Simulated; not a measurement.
# Se4Ta2, revPBE: a self-consistent calculation at fixed positions

Program: an electronic-structure code (development build), plane waves with its own PAW datasets. The cell is a known structure type with other elements put in, at an estimated volume. It was generated, and needn't be a real material.

## Input

Lengths are in Å, energies in eV and positions fractional. Keys for the starting density, mixing and convergence are left out.

```yaml
crystal:
  lattice:
    - [1.78359, 3.089267, 0.0]
    - [-1.78359, 3.089267, 0.0]
    - [0.0, 0.0, 19.439846]
  atoms:
    - { symbol: Se, position: [0.0, 0.0, 0.1648] }
    - { symbol: Se, position: [0.0, 0.0, 0.3352] }
    - { symbol: Se, position: [0.0, 0.0, 0.6648] }
    - { symbol: Se, position: [0.0, 0.0, 0.8352] }
    - { symbol: Ta, position: [0.6667, 0.6666, 0.25] }
    - { symbol: Ta, position: [0.3333, 0.3334, 0.75] }
kpoints:
  mp_grid: { grid: [6, 6, 1], shift: [0.0, 0.0, 0.5] }
magnetization:
  spin_polarized: false
scf:
  occupations: { method: fermi_dirac, width: 0.0123 }
  lower_state_search: "off"
hamiltonian:
  pseudopotentials: { kind: paw }
  xc: revpbe
basis:
  ecutwfc: 420
```

## Result

- Free energy: -41780.8015 eV per cell, -6963.4669 eV per atom (its zero depends on the PAW datasets)
- Energy extrapolated to zero smearing: -41780.7968 eV per cell
- Valence electrons: 90
- k-points at the start of the run: 13
- Spin: not polarised

Electrons near each atom are the smooth valence density's integral over a sphere (radii in Å: Se 1.40, Ta 1.40). The spheres may overlap, only waves up to 11 Å⁻¹ are summed, and the values aren't ionic charges.

| Atom | Electrons |
|---|---|
| Se 1 | 15.13 |
| Se 2 | 15.13 |
| Se 3 | 15.13 |
| Se 4 | 15.13 |
| Ta 5 | 11.07 |
| Ta 6 | 11.07 |

Long-wave Fourier components of the smooth valence density, as its integral over the cell times exp(-iG·r), in electrons:

| h k l | d, Å | Re | Im |
|---|---|---|---|
| 0 0 2 | 9.720 | -53.4 | 0.00 |
| 0 0 4 | 4.860 | -9.97 | 0.00 |
| 0 0 6 | 3.240 | 31.4 | 0.00 |
| 0 1 0 | 3.089 | 37.7 | 0.00 |
| 1 0 0 | 3.089 | 37.7 | 0.00 |
| 1 1 0 | 3.089 | 37.7 | 0.00 |
| 0 1 1 | 3.051 | 11.5 | 0.00 |
| 0 1 -1 | 3.051 | -11.5 | 0.00 |
| 1 0 1 | 3.051 | 11.5 | 0.00 |
| 1 0 -1 | 3.051 | -11.5 | 0.00 |
| 1 1 1 | 3.051 | -11.5 | 0.00 |
| 1 1 -1 | 3.051 | 11.5 | 0.00 |
| 0 1 2 | 2.944 | -14.3 | 0.00 |
| 0 1 -2 | 2.944 | -14.3 | 0.00 |

This state isn't known to be the ground state.
